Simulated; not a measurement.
# SrRe4Rh6, PBE: a self-consistent calculation at fixed positions

Program: an electronic-structure code (development build), plane waves with its own PAW datasets. The cell is a known structure type with other elements put in, at an estimated volume. It was generated, and needn't be a real material.

## Input

Lengths are in Å, energies in eV and positions fractional. Keys for the starting density, mixing and convergence are left out.

```yaml
crystal:
  lattice:
    - [6.799818, 0.0, 0.0]
    - [-3.399909, 5.888818, 0.0]
    - [0.0, 0.0, 3.603508]
  atoms:
    - { symbol: Sr, position: [0.0, 0.0, 0.0] }
    - { symbol: Re, position: [0.8095, 0.1905, 0.5] }
    - { symbol: Re, position: [0.381, 0.1905, 0.5] }
    - { symbol: Re, position: [0.8095, 0.619, 0.5] }
    - { symbol: Rh, position: [0.5347, 0.4653, 0.0] }
    - { symbol: Rh, position: [0.9306, 0.4653, 0.0] }
    - { symbol: Rh, position: [0.5347, 0.0694, 0.0] }
    - { symbol: Re, position: [0.3333, 0.6667, 0.0] }
    - { symbol: Rh, position: [0.2022, 0.7978, 0.5] }
    - { symbol: Rh, position: [0.5956, 0.7978, 0.5] }
    - { symbol: Rh, position: [0.2022, 0.4044, 0.5] }
kpoints:
  mp_grid: { grid: [3, 3, 5], shift: [0.0, 0.0, 0.5] }
magnetization:
  spin_polarized: false
scf:
  occupations: { method: gaussian, width: 0.0142 }
  lower_state_search: "off"
hamiltonian:
  pseudopotentials: { kind: paw }
  xc: pbe
basis:
  ecutwfc: 420
```

## Result

- Free energy: -85419.0771 eV per cell, -7765.3706 eV per atom (its zero depends on the PAW datasets)
- Energy extrapolated to zero smearing: -85419.0768 eV per cell
- Valence electrons: 172
- k-points at the start of the run: 12
- Spin: not polarised

Electrons near each atom are the smooth valence density's integral over a sphere (radii in Å: Sr 1.40, Re 1.40, Rh 1.40). The spheres may overlap, only waves up to 11 Å⁻¹ are summed, and the values aren't ionic charges.

| Atom | Electrons |
|---|---|
| Sr 1 | 8.64 |
| Re 2 | 14.56 |
| Re 3 | 14.56 |
| Re 4 | 14.56 |
| Rh 5 | 17.29 |
| Rh 6 | 17.29 |
| Rh 7 | 17.29 |
| Re 8 | 14.99 |
| Rh 9 | 17.38 |
| Rh 10 | 17.38 |
| Rh 11 | 17.38 |

Long-wave Fourier components of the smooth valence density, as its integral over the cell times exp(-iG·r), in electrons:

| h k l | d, Å | Re | Im |
|---|---|---|---|
| 0 1 0 | 5.889 | -17.4 | 3.29 |
| 1 0 0 | 5.889 | -17.4 | -3.29 |
| 1 -1 0 | 5.889 | -17.5 | 3.28 |
| 0 0 1 | 3.603 | -13.9 | 0.00 |
| 1 1 0 | 3.400 | -6.38 | 0.00 |
| 1 -2 0 | 3.400 | -6.38 | 0.01 |
| 2 -1 0 | 3.400 | -6.38 | 0.01 |
| 0 1 1 | 3.074 | -8.29 | -6.62 |
| 0 1 -1 | 3.074 | -8.29 | -6.62 |
| 1 0 1 | 3.074 | -8.29 | 6.62 |
| 1 0 -1 | 3.074 | -8.29 | 6.62 |
| 1 -1 1 | 3.074 | -8.29 | -6.63 |
| 1 -1 -1 | 3.074 | -8.29 | -6.63 |
| 0 2 0 | 2.944 | 1.56 | -3.44 |

This state isn't known to be the ground state.
